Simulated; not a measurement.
# N2, a composed functional: a self-consistent calculation at fixed positions

Program: an electronic-structure code (development build), plane waves with its own PAW datasets. The cell matches entry 1539196 of the Crystallography Open Database, at 1.003 times its volume per atom.

## Input

Lengths are in Å, energies in eV and positions fractional. Keys for the starting density, mixing and convergence are left out.

```yaml
crystal:
  lattice:
    - [3.63212797, 0.0, 0.0]
    - [-1.81606399, 3.14551891, 0.0]
    - [0.0, 0.0, 5.89507681]
  atoms:
    - { symbol: "N", position: [0.3333, 0.6667, 0.25] }
    - { symbol: "N", position: [0.6666, 0.3333, 0.75] }
kpoints:
  mp_grid: { grid: [6, 6, 3], shift: [0.0, 0.0, 0.5] }
magnetization:
  spin_polarized: false
scf:
  occupations: { method: cold, width: 0.0366 }
  lower_state_search: "off"
hamiltonian:
  pseudopotentials: { kind: paw }
  xc: { exchange: { pbe: 0.59, rpbe: 0.41 }, correlation: pbe }
basis:
  ecutwfc: 420
```

## Result

- Free energy: -754.6372 eV per cell, -377.3186 eV per atom (its zero depends on the PAW datasets)
- Energy extrapolated to zero smearing: -754.6369 eV per cell
- Valence electrons: 10
- k-points at the start of the run: 26
- Spin: not polarised

Electrons near each atom are the smooth valence density's integral over a sphere (radii in Å: N 1.02). The spheres may overlap, only waves up to 11 Å⁻¹ are summed, and the values aren't ionic charges.

| Atom | Electrons |
|---|---|
| N 1 | 3.93 |
| N 2 | 3.93 |

Long-wave Fourier components of the smooth valence density, as its integral over the cell times exp(-iG·r), in electrons:

| h k l | d, Å | Re | Im |
|---|---|---|---|
| 0 1 0 | 3.146 | -3.19 | 0.00 |
| 1 0 0 | 3.146 | -3.19 | 0.00 |
| 1 -1 0 | 3.146 | -3.19 | 0.00 |
| 0 0 2 | 2.947 | -6.02 | 0.00 |
| 0 1 1 | 2.775 | 4.92 | 0.00 |
| 0 1 -1 | 2.775 | -4.92 | 0.00 |
| 1 0 1 | 2.775 | -4.92 | 0.00 |
| 1 0 -1 | 2.775 | 4.92 | 0.00 |
| 1 -1 1 | 2.775 | 4.92 | 0.00 |
| 1 -1 -1 | 2.775 | -4.92 | 0.00 |
| 0 1 2 | 2.151 | 2.08 | 0.00 |
| 0 1 -2 | 2.151 | 2.08 | 0.00 |
| 1 0 2 | 2.151 | 2.08 | 0.00 |
| 1 0 -2 | 2.151 | 2.08 | 0.00 |

This state isn't known to be the ground state.
